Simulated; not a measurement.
# VTe2, PBE: a self-consistent calculation at fixed positions

Program: an electronic-structure code (development build), plane waves with its own PAW datasets. The cell is a known structure type with other elements put in, at an estimated volume. It was generated, and needn't be a real material.

## Input

Lengths are in Å, energies in eV and positions fractional. Keys for the starting density, mixing and convergence are left out.

```yaml
crystal:
  lattice:
    - [0.0, 3.316071, 3.316071]
    - [3.316071, 0.0, 3.316071]
    - [3.316071, 3.316071, 0.0]
  atoms:
    - { symbol: V, position: [0.0, 0.0, 0.0] }
    - { symbol: Te, position: [0.25, 0.25, 0.25] }
    - { symbol: Te, position: [0.75, 0.75, 0.75] }
kpoints:
  mp_grid: { grid: [5, 5, 5], shift: [0.0, 0.0, 0.0] }
magnetization:
  spin_polarized: false
scf:
  occupations: { method: fermi_dirac, width: 0.0405 }
  lower_state_search: "off"
hamiltonian:
  pseudopotentials: { kind: paw }
  xc: pbe
basis:
  ecutwfc: 420
```

## Result

- Free energy: -16871.9410 eV per cell, -5623.9803 eV per atom (its zero depends on the PAW datasets)
- Energy extrapolated to zero smearing: -16871.9142 eV per cell
- Valence electrons: 45
- k-points at the start of the run: 10
- Spin: not polarised

Electrons near each atom are the smooth valence density's integral over a sphere (radii in Å: V 1.40, Te 1.40). The spheres may overlap, only waves up to 11 Å⁻¹ are summed, and the values aren't ionic charges.

| Atom | Electrons |
|---|---|
| V 1 | 12.03 |
| Te 2 | 14.14 |
| Te 3 | 14.14 |

Long-wave Fourier components of the smooth valence density, as the integral over the cell of the density times exp(-iG·r), in electrons:

| h k l | d, Å | Re | Im |
|---|---|---|---|
| 0 1 0 | 3.829 | 9.70 | 0.00 |
| 1 0 0 | 3.829 | 9.70 | 0.00 |
| 1 1 1 | 3.829 | 9.70 | 0.00 |
| 0 0 1 | 3.829 | 9.70 | 0.00 |
| 0 1 1 | 3.316 | -11.4 | 0.00 |
| 1 0 1 | 3.316 | -11.4 | 0.00 |
| 1 1 0 | 3.316 | -11.4 | 0.00 |
| 1 1 2 | 2.345 | 21.4 | 0.00 |
| 1 2 1 | 2.345 | 21.4 | 0.00 |
| 1 -1 0 | 2.345 | 21.4 | 0.00 |
| 2 1 1 | 2.345 | 21.4 | 0.00 |
| 0 1 -1 | 2.345 | 21.4 | 0.00 |
| 1 0 -1 | 2.345 | 21.4 | 0.00 |
| 0 1 2 | 2.000 | 5.63 | 0.00 |

This state isn't known to be the ground state.
